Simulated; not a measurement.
# W2Cu2O8, a composed functional: a self-consistent calculation at fixed positions

Program: an electronic-structure code (development build), plane waves with its own PAW datasets. The cell matches entry 4000808 of the Crystallography Open Database, at 1.043 times its volume per atom.

## Input

Lengths are in Å, energies in eV and positions fractional. Keys for the starting density, mixing and convergence are left out.

```yaml
crystal:
  lattice:
    - [4.76149848, 0.0, 0.0]
    - [0.72797683, 5.86963456, 0.0]
    - [-0.20622004, -0.11703449, 4.93937264]
  atoms:
    - { symbol: W, position: [0.02109, 0.17346, 0.25401] }
    - { symbol: W, position: [0.97891, 0.82654, 0.74599] }
    - { symbol: Cu, position: [0.4956, 0.6596, 0.2456] }
    - { symbol: Cu, position: [0.5044, 0.3404, 0.7544] }
    - { symbol: O, position: [0.251, 0.3543, 0.426] }
    - { symbol: O, position: [0.749, 0.6457, 0.574] }
    - { symbol: O, position: [0.217, 0.8825, 0.43] }
    - { symbol: O, position: [0.783, 0.1175, 0.57] }
    - { symbol: O, position: [0.734, 0.3803, 0.096] }
    - { symbol: O, position: [0.266, 0.6197, 0.904] }
    - { symbol: O, position: [0.783, 0.9075, 0.053] }
    - { symbol: O, position: [0.217, 0.0925, 0.947] }
kpoints:
  mp_grid: { grid: [4, 3, 4], shift: [0.5, 0.0, 0.5] }
magnetization:
  spin_polarized: false
scf:
  occupations: { method: fermi_dirac }
  lower_state_search: "off"
hamiltonian:
  pseudopotentials: { kind: paw }
  xc: { exchange: rpw86, correlation: none }
basis:
  ecutwfc: 420
```

## Result

- Free energy: -38429.0592 eV per cell, -3202.4216 eV per atom (its zero depends on the PAW datasets)
- Energy extrapolated to zero smearing: -38428.9752 eV per cell
- Valence electrons: 114
- k-points at the start of the run: 24
- Spin: not polarised

Electrons near each atom are the smooth valence density's integral over a sphere (radii in Å: W 1.40, Cu 1.40, O 0.95). The spheres may overlap, only waves up to 11 Å⁻¹ are summed, and the values aren't ionic charges.

| Atom | Electrons |
|---|---|
| W 1 | 13.34 |
| W 2 | 13.34 |
| Cu 3 | 18.71 |
| Cu 4 | 18.71 |
| O 5 | 5.76 |
| O 6 | 5.76 |
| O 7 | 5.77 |
| O 8 | 5.77 |
| O 9 | 5.75 |
| O 10 | 5.75 |
| O 11 | 5.76 |
| O 12 | 5.76 |

Long-wave Fourier components of the smooth valence density, as its integral over the cell times exp(-iG·r), in electrons:

| h k l | d, Å | Re | Im |
|---|---|---|---|
| 0 1 0 | 5.868 | -5.62 | 0.00 |
| 0 0 1 | 4.939 | 0.10 | 0.00 |
| 1 0 0 | 4.722 | -10.0 | 0.00 |
| 1 1 0 | 3.920 | 28.0 | 0.00 |
| 0 1 -1 | 3.824 | -8.20 | 0.00 |
| 0 1 1 | 3.736 | 8.25 | 0.00 |
| 1 0 -1 | 3.481 | 0.95 | 0.00 |
| 1 -1 0 | 3.477 | 28.8 | 0.00 |
| 1 0 1 | 3.349 | -4.64 | 0.00 |
| 1 1 -1 | 3.144 | 41.2 | 0.00 |
| 1 1 1 | 3.001 | -35.0 | 0.00 |
| 0 2 0 | 2.934 | -17.3 | 0.00 |
| 1 -1 -1 | 2.863 | -32.9 | 0.00 |
| 1 -1 1 | 2.824 | 31.6 | 0.00 |

This state isn't known to be the ground state.
